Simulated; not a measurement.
# VFe2, a composed functional: a self-consistent calculation at fixed positions

Program: an electronic-structure code (development build), plane waves with its own PAW datasets. The cell is a known structure type with other elements put in, at an estimated volume. It was generated, and needn't be a real material.

## Input

Lengths are in Å, energies in eV and positions fractional. Keys for the starting density, mixing and convergence are left out.

```yaml
crystal:
  lattice:
    - [0.0, 2.865237, 2.865237]
    - [2.865237, 0.0, 2.865237]
    - [2.865237, 2.865237, 0.0]
  atoms:
    - { symbol: V, position: [0.0, 0.0, 0.0] }
    - { symbol: Fe, position: [0.25, 0.25, 0.25] }
    - { symbol: Fe, position: [0.75, 0.75, 0.75] }
kpoints:
  mp_grid: { grid: [5, 5, 5], shift: [0.0, 0.0, 0.0] }
magnetization:
  spin_polarized: false
scf:
  occupations: { method: methfessel_paxton, width: 0.0863 }
  lower_state_search: "off"
hamiltonian:
  pseudopotentials: { kind: paw }
  xc: { exchange: { slater: 0.51, pbe: 0.49 }, correlation: pbe }
basis:
  ecutwfc: 420
```

## Result

- Free energy: -11741.4603 eV per cell, -3913.8201 eV per atom (its zero depends on the PAW datasets)
- Energy extrapolated to zero smearing: -11741.4573 eV per cell
- Valence electrons: 45
- k-points at the start of the run: 10
- Spin: not polarised

Electrons near each atom are the smooth valence density's integral over a sphere (radii in Å: V 1.40, Fe 1.40). The spheres may overlap, only waves up to 11 Å⁻¹ are summed, and the values aren't ionic charges.

| Atom | Electrons |
|---|---|
| V 1 | 12.38 |
| Fe 2 | 15.59 |
| Fe 3 | 15.59 |

Long-wave Fourier components of the smooth valence density, as its integral over the cell times exp(-iG·r), in electrons:

| h k l | d, Å | Re | Im |
|---|---|---|---|
| 1 1 1 | 3.308 | 8.81 | 0.00 |
| 0 0 1 | 3.308 | 8.81 | 0.00 |
| 0 1 0 | 3.308 | 8.81 | 0.00 |
| 1 0 0 | 3.308 | 8.81 | 0.00 |
| 0 1 1 | 2.865 | -14.1 | 0.00 |
| 1 0 1 | 2.865 | -14.1 | 0.00 |
| 1 1 0 | 2.865 | -14.1 | 0.00 |
| 0 1 -1 | 2.026 | 22.7 | 0.00 |
| 1 0 -1 | 2.026 | 22.7 | 0.00 |
| 1 1 2 | 2.026 | 22.7 | 0.00 |
| 1 2 1 | 2.026 | 22.7 | 0.00 |
| 1 -1 0 | 2.026 | 22.7 | 0.00 |
| 2 1 1 | 2.026 | 22.7 | 0.00 |
| 0 2 1 | 1.728 | 4.58 | 0.00 |

This state isn't known to be the ground state.
